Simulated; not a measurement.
# NiIr2, r2SCAN: a self-consistent calculation at fixed positions

Program: an electronic-structure code (development build), plane waves with its own PAW datasets. The cell is a known structure type with other elements put in, at an estimated volume. It was generated, and needn't be a real material.

## Input

Lengths are in Å, energies in eV and positions fractional. Keys for the starting density, mixing and convergence are left out.

```yaml
crystal:
  lattice:
    - [0.0, 2.488245, 2.488245]
    - [2.488245, 0.0, 2.488245]
    - [2.488245, 2.488245, 0.0]
  atoms:
    - { symbol: Ni, position: [0.0, 0.0, 0.0] }
    - { symbol: Ir, position: [0.25, 0.25, 0.25] }
    - { symbol: Ir, position: [0.75, 0.75, 0.75] }
kpoints:
  mp_grid: { grid: [6, 6, 6], shift: [0.0, 0.0, 0.0] }
magnetization:
  spin_polarized: false
scf:
  occupations: { method: fermi_dirac }
  lower_state_search: "off"
hamiltonian:
  pseudopotentials: { kind: paw }
  xc: r2scan
basis:
  ecutwfc: 500
```

## Result

- Free energy: -29734.9307 eV per cell, -9911.6436 eV per atom (its zero depends on the PAW datasets)
- Energy extrapolated to zero smearing: -29734.8951 eV per cell
- Valence electrons: 52
- k-points at the start of the run: 16
- Spin: not polarised

Electrons near each atom are the smooth valence density's integral over a sphere (radii in Å: Ni 1.38, Ir 1.40). The spheres may overlap, only waves up to 11 Å⁻¹ are summed, and the values aren't ionic charges.

| Atom | Electrons |
|---|---|
| Ni 1 | 21.27 |
| Ir 2 | 17.59 |
| Ir 3 | 17.59 |

Long-wave Fourier components of the smooth valence density, as its integral over the cell times exp(-iG·r), in electrons:

| h k l | d, Å | Re | Im |
|---|---|---|---|
| 0 0 1 | 2.873 | 13.3 | 0.00 |
| 0 1 0 | 2.873 | 13.3 | 0.00 |
| 1 0 0 | 2.873 | 13.3 | 0.00 |
| 1 1 1 | 2.873 | 13.3 | 0.00 |
| 0 1 1 | 2.488 | -3.81 | 0.00 |
| 1 0 1 | 2.488 | -3.81 | 0.00 |
| 1 1 0 | 2.488 | -3.81 | 0.00 |
| 1 2 1 | 1.760 | 18.1 | 0.00 |
| 2 1 1 | 1.760 | 18.1 | 0.00 |
| 0 1 -1 | 1.760 | 18.1 | 0.00 |
| 1 0 -1 | 1.760 | 18.1 | 0.00 |
| 1 1 2 | 1.760 | 18.1 | 0.00 |
| 1 -1 0 | 1.760 | 18.1 | 0.00 |
| 0 1 2 | 1.500 | 7.72 | 0.00 |

This state isn't known to be the ground state.
